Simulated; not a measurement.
# Fe2O8Cr4, PBE +U: a self-consistent calculation at fixed positions

Program: an electronic-structure code (development build), plane waves with its own PAW datasets. The cell is a known structure type with other elements put in, at an estimated volume. It was generated, and needn't be a real material.

## Input

Lengths are in Å, energies in eV and positions fractional. Keys for the starting density, mixing and convergence are left out.

```yaml
crystal:
  lattice:
    - [0.0, 5.79882558, 0.0]
    - [5.79882558, 0.0, 0.0]
    - [2.89941279, 2.89941279, -4.27864754]
  atoms:
    - { symbol: Fe, position: [0.0, 0.0, 0.0] }
    - { symbol: Fe, position: [0.75, 0.25, 0.5] }
    - { symbol: O, position: [0.631, 0.392, 0.216] }
    - { symbol: O, position: [0.142, 0.403, 0.716] }
    - { symbol: O, position: [0.153, 0.392, 0.216] }
    - { symbol: O, position: [0.142, 0.881, 0.716] }
    - { symbol: O, position: [0.119, 0.858, 0.284] }
    - { symbol: O, position: [0.608, 0.369, 0.784] }
    - { symbol: O, position: [0.597, 0.858, 0.284] }
    - { symbol: O, position: [0.608, 0.847, 0.784] }
    - { symbol: Cr, position: [0.875, 0.625, 0.75] }
    - { symbol: Cr, position: [0.375, 0.625, 0.25] }
    - { symbol: Cr, position: [0.375, 0.625, 0.75] }
    - { symbol: Cr, position: [0.375, 0.125, 0.25] }
kpoints:
  mp_grid: { grid: [4, 4, 4], shift: [0.0, 0.0, 0.0] }
magnetization:
  spin_polarized: true
scf:
  occupations: { method: fermi_dirac, width: 0.0173 }
hamiltonian:
  pseudopotentials: { kind: paw }
  xc: pbe
  hubbard:
    projectors: all-electron-ortho-atomic
    sites:
      - { species: Cr, l: d, u_eff: 5.12 }
      - { species: Fe, l: d, u_eff: 5.4 }
basis:
  ecutwfc: 420
```

## Result

- Free energy: -27001.3202 eV per cell, -1928.6657 eV per atom (its zero depends on the PAW datasets)
- Energy extrapolated to zero smearing: -27001.3202 eV per cell
- Valence electrons: 136
- k-points at the start of the run: 36 (the crystal's symmetry wasn't imposed)
- Spin: collinear
- Total spin moment of the cell: about 0.0 μB

Electrons near each atom are the smooth valence density's integral over a sphere (radii in Å: Fe 1.40, O 0.95, Cr 1.40). The spheres may overlap, only waves up to 11 Å⁻¹ are summed, and the values aren't ionic charges. The spin moments are the program's own, from other spheres that don't overlap.

| Atom | Electrons | Spin moment, μB |
|---|---|---|
| Fe 1 | 15.91 | 3.25 |
| Fe 2 | 15.91 | -3.25 |
| O 3 | 5.81 | -0.01 |
| O 4 | 5.81 | 0.03 |
| O 5 | 5.81 | -0.03 |
| O 6 | 5.81 | 0.01 |
| O 7 | 5.81 | 0.03 |
| O 8 | 5.81 | -0.03 |
| O 9 | 5.81 | 0.01 |
| O 10 | 5.81 | -0.01 |
| Cr 11 | 13.99 | -2.49 |
| Cr 12 | 13.99 | -2.49 |
| Cr 13 | 13.99 | 2.49 |
| Cr 14 | 13.99 | 2.49 |

Long-wave Fourier components of the smooth valence density, as its integral over the cell times exp(-iG·r), in electrons:

| h k l | d, Å | Re | Im |
|---|---|---|---|
| 0 1 0 | 4.800 | -5.39 | 5.39 |
| 0 1 1 | 4.800 | -5.39 | -5.39 |
| 1 0 0 | 4.800 | -5.39 | -5.39 |
| 1 0 1 | 4.800 | -5.39 | 5.39 |
| 1 1 0 | 2.960 | 23.0 | 0.01 |
| 1 1 2 | 2.960 | 23.0 | 0.01 |
| 1 -1 1 | 2.960 | 23.0 | 0.00 |
| 1 -1 -1 | 2.960 | 23.0 | 0.00 |
| 0 2 1 | 2.899 | 22.2 | 0.01 |
| 2 0 1 | 2.899 | 22.2 | 0.01 |
| 0 1 2 | 2.559 | 19.3 | -19.3 |
| 0 1 -1 | 2.559 | 19.3 | 19.3 |
| 1 0 2 | 2.559 | 19.3 | 19.3 |
| 1 0 -1 | 2.559 | 19.3 | -19.3 |

This state isn't known to be the ground state.
